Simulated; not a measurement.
# YbP2Ni2, PBE +U: a self-consistent calculation at fixed positions

Program: an electronic-structure code (development build), plane waves with its own PAW datasets. The cell matches entry 1538727 of the Crystallography Open Database, at 1.044 times its volume per atom.

## Input

Lengths are in Å, energies in eV and positions fractional. Keys for the starting density, mixing and convergence are left out.

```yaml
crystal:
  lattice:
    - [-1.94461309, 1.94461309, 4.73052386]
    - [1.94461309, -1.94461309, 4.73052386]
    - [1.94461309, 1.94461309, -4.73052386]
  atoms:
    - { symbol: Yb, position: [0.0, 0.0, 0.0] }
    - { symbol: P, position: [0.375, 0.375, 0.0] }
    - { symbol: P, position: [0.625, 0.625, 0.0] }
    - { symbol: Ni, position: [0.75, 0.25, 0.5] }
    - { symbol: Ni, position: [0.25, 0.75, 0.5] }
kpoints:
  mp_grid: { grid: [5, 5, 6], shift: [0.0, 0.0, 0.5] }
magnetization:
  spin_polarized: true
scf:
  occupations: { method: fermi_dirac }
hamiltonian:
  pseudopotentials: { kind: paw }
  xc: pbe
  hubbard:
    projectors: all-electron-ortho-atomic
    sites:
      - { species: Ni, l: d, u_eff: 4.19 }
      - { species: Yb, l: f, u_eff: 6.57 }
basis:
  ecutwfc: 420
```

## Result

- Free energy: -26985.9886 eV per cell, -5397.1977 eV per atom (its zero depends on the PAW datasets)
- Energy extrapolated to zero smearing: -26985.9613 eV per cell
- Valence electrons: 70
- k-points at the start of the run: 45
- Spin: collinear, with every site's spin moment under 0.01 μB

Electrons near each atom are the smooth valence density's integral over a sphere (radii in Å: Yb 1.40, P 1.39, Ni 1.38). The spheres may overlap, only waves up to 11 Å⁻¹ are summed, and the values aren't ionic charges.

| Atom | Electrons |
|---|---|
| Yb 1 | 22.23 |
| P 2 | 4.90 |
| P 3 | 4.90 |
| Ni 4 | 18.19 |
| Ni 5 | 18.19 |

Long-wave Fourier components of the smooth valence density, as its integral over the cell times exp(-iG·r), in electrons:

| h k l | d, Å | Re | Im |
|---|---|---|---|
| 1 1 -1 | 4.731 | -11.8 | 0.00 |
| 0 1 0 | 3.597 | 14.7 | 0.00 |
| 0 1 -1 | 3.597 | 14.7 | 0.00 |
| 1 0 0 | 3.597 | 14.7 | 0.00 |
| 1 0 -1 | 3.597 | 14.7 | 0.00 |
| 0 0 1 | 2.750 | -7.75 | 0.00 |
| 1 -1 0 | 2.750 | -7.75 | 0.00 |
| 2 1 -2 | 2.450 | 15.8 | 0.00 |
| 1 2 -2 | 2.450 | 15.8 | 0.00 |
| 1 2 -1 | 2.450 | 15.8 | 0.00 |
| 2 1 -1 | 2.450 | 15.8 | 0.00 |
| 0 2 -1 | 2.377 | 38.1 | 0.00 |
| 1 1 0 | 2.377 | 38.1 | 0.00 |
| 1 1 -2 | 2.377 | 38.1 | 0.00 |

This state isn't known to be the ground state.
